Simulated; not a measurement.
# H6Sr2Eu2, PBE: a self-consistent calculation at fixed positions

Program: an electronic-structure code (development build), plane waves with its own PAW datasets. The cell is a known structure type with other elements put in, at an estimated volume. It was generated, and needn't be a real material.

## Input

Lengths are in Å, energies in eV and positions fractional. Keys for the starting density, mixing and convergence are left out.

```yaml
crystal:
  lattice:
    - [4.09611477, 0.0, 0.0]
    - [0.0, 8.19222954, 0.0]
    - [0.0, 0.0, 4.09611477]
  atoms:
    - { symbol: H, position: [0.5, 0.0, 0.0] }
    - { symbol: H, position: [0.5, 0.5, 0.0] }
    - { symbol: H, position: [0.0, 0.25, 0.0] }
    - { symbol: H, position: [0.0, 0.75, 0.0] }
    - { symbol: H, position: [0.0, 0.0, 0.5] }
    - { symbol: H, position: [0.0, 0.5, 0.5] }
    - { symbol: Sr, position: [0.0, 0.0, 0.0] }
    - { symbol: Sr, position: [0.0, 0.5, 0.0] }
    - { symbol: Eu, position: [0.5, 0.25, 0.5] }
    - { symbol: Eu, position: [0.5, 0.75, 0.5] }
kpoints:
  mp_grid: { grid: [5, 3, 5], shift: [0.0, 0.5, 0.0] }
magnetization:
  spin_polarized: true
scf:
  occupations: { method: fermi_dirac, width: 0.0489 }
hamiltonian:
  pseudopotentials: { kind: paw }
  xc: pbe
basis:
  ecutwfc: 420
```

## Result

- Free energy: -24716.1812 eV per cell, -2471.6181 eV per atom (its zero depends on the PAW datasets)
- Energy extrapolated to zero smearing: -24716.1699 eV per cell
- Valence electrons: 60
- k-points at the start of the run: 12
- Spin: collinear
- Total spin moment of the cell: about 14.8 μB

Electrons near each atom are the smooth valence density's integral over a sphere (radii in Å: H 0.66, Sr 1.40, Eu 1.40). The spheres may overlap, only waves up to 11 Å⁻¹ are summed, and the values aren't ionic charges. The spin moments are the program's own, from other spheres that don't overlap.

| Atom | Electrons | Spin moment, μB |
|---|---|---|
| H 1 | 0.69 | -0.01 |
| H 2 | 0.69 | -0.01 |
| H 3 | 0.69 | -0.01 |
| H 4 | 0.69 | -0.01 |
| H 5 | 0.69 | -0.01 |
| H 6 | 0.69 | -0.01 |
| Sr 7 | 8.46 | 0.01 |
| Sr 8 | 8.46 | 0.01 |
| Eu 9 | 14.81 | 6.87 |
| Eu 10 | 14.81 | 6.87 |

Long-wave Fourier components of the smooth valence density, as its integral over the cell times exp(-iG·r), in electrons:

| h k l | d, Å | Re | Im |
|---|---|---|---|
| 0 0 1 | 4.096 | -9.70 | 0.00 |
| 0 2 0 | 4.096 | -9.69 | 0.00 |
| 1 0 0 | 4.096 | -9.70 | 0.00 |
| 0 2 1 | 2.896 | 26.3 | 0.00 |
| 0 2 -1 | 2.896 | 26.3 | 0.00 |
| 1 0 1 | 2.896 | 26.3 | 0.00 |
| 1 0 -1 | 2.896 | 26.3 | 0.00 |
| 1 2 0 | 2.896 | 26.3 | 0.00 |
| 1 -2 0 | 2.896 | 26.3 | 0.00 |
| 1 2 1 | 2.365 | -12.4 | 0.00 |
| 1 2 -1 | 2.365 | -12.4 | 0.00 |
| 1 -2 1 | 2.365 | -12.4 | 0.00 |
| 1 -2 -1 | 2.365 | -12.4 | 0.00 |
| 0 0 2 | 2.048 | 20.9 | 0.00 |

This state isn't known to be the ground state.
